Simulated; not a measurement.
# La3Br3Ga, r2SCAN: a self-consistent calculation at fixed positions

Program: an electronic-structure code (development build), plane waves with its own PAW datasets. The cell is disordered. It was generated, and needn't be a real material.

## Input

Lengths are in Å, energies in eV and positions fractional. Keys for the starting density, mixing and convergence are left out.

```yaml
crystal:
  lattice:
    - [5.387462, -1.507257, -0.602135]
    - [-0.189393, 6.092577, -0.581125]
    - [0.450788, -1.80965, 7.293296]
  atoms:
    - { symbol: La, position: [0.797718, 0.354081, 0.270885] }
    - { symbol: La, position: [0.429791, 0.777569, 0.333824] }
    - { symbol: La, position: [0.892884, 0.216196, 0.738636] }
    - { symbol: Br, position: [0.96477, 0.747967, 0.057016] }
    - { symbol: Br, position: [0.488203, 0.598328, 0.718335] }
    - { symbol: Br, position: [0.421384, 0.331644, 0.950606] }
    - { symbol: Ga, position: [0.251338, 0.239978, 0.402394] }
kpoints:
  mp_grid: { grid: [4, 3, 3], shift: [0.0, 0.5, 0.0] }
magnetization:
  spin_polarized: false
scf:
  occupations: { method: fermi_dirac, width: 0.0979 }
  lower_state_search: "off"
hamiltonian:
  pseudopotentials: { kind: paw }
  xc: r2scan
basis:
  ecutwfc: 500
```

## Result

- Free energy: -30968.3423 eV per cell, -4424.0489 eV per atom (its zero depends on the PAW datasets)
- Energy extrapolated to zero smearing: -30968.2230 eV per cell
- Valence electrons: 67
- k-points at the start of the run: 19
- Spin: not polarised

Electrons near each atom are the smooth valence density's integral over a sphere (radii in Å: La 1.40, Br 1.40, Ga 1.40). The spheres may overlap, only waves up to 11 Å⁻¹ are summed, and the values aren't ionic charges.

| Atom | Electrons |
|---|---|
| La 1 | 8.22 |
| La 2 | 8.19 |
| La 3 | 8.12 |
| Br 4 | 6.11 |
| Br 5 | 6.12 |
| Br 6 | 6.20 |
| Ga 7 | 11.98 |

Long-wave Fourier components of the smooth valence density, as its integral over the cell times exp(-iG·r), in electrons:

| h k l | d, Å | Re | Im |
|---|---|---|---|
| 0 0 1 | 7.072 | -6.11 | -9.06 |
| 0 1 0 | 5.513 | -8.13 | -13.8 |
| 1 0 0 | 5.372 | -3.61 | -4.58 |
| 0 1 -1 | 5.319 | -3.92 | 7.36 |
| 1 -1 0 | 4.588 | 6.51 | 4.04 |
| 1 0 -1 | 4.465 | 8.81 | 7.21 |
| 1 -1 1 | 4.286 | -9.47 | -4.98 |
| 1 0 1 | 4.112 | -1.71 | 8.52 |
| 0 1 1 | 3.768 | -2.29 | 6.21 |
| 0 1 -2 | 3.586 | -7.34 | 0.43 |
| 0 0 2 | 3.536 | -6.36 | 13.0 |
| 1 -1 -1 | 3.524 | 3.41 | -10.3 |
| 1 1 -1 | 3.419 | 8.34 | 1.60 |
| 1 1 0 | 3.378 | 0.24 | -6.79 |

This state isn't known to be the ground state.
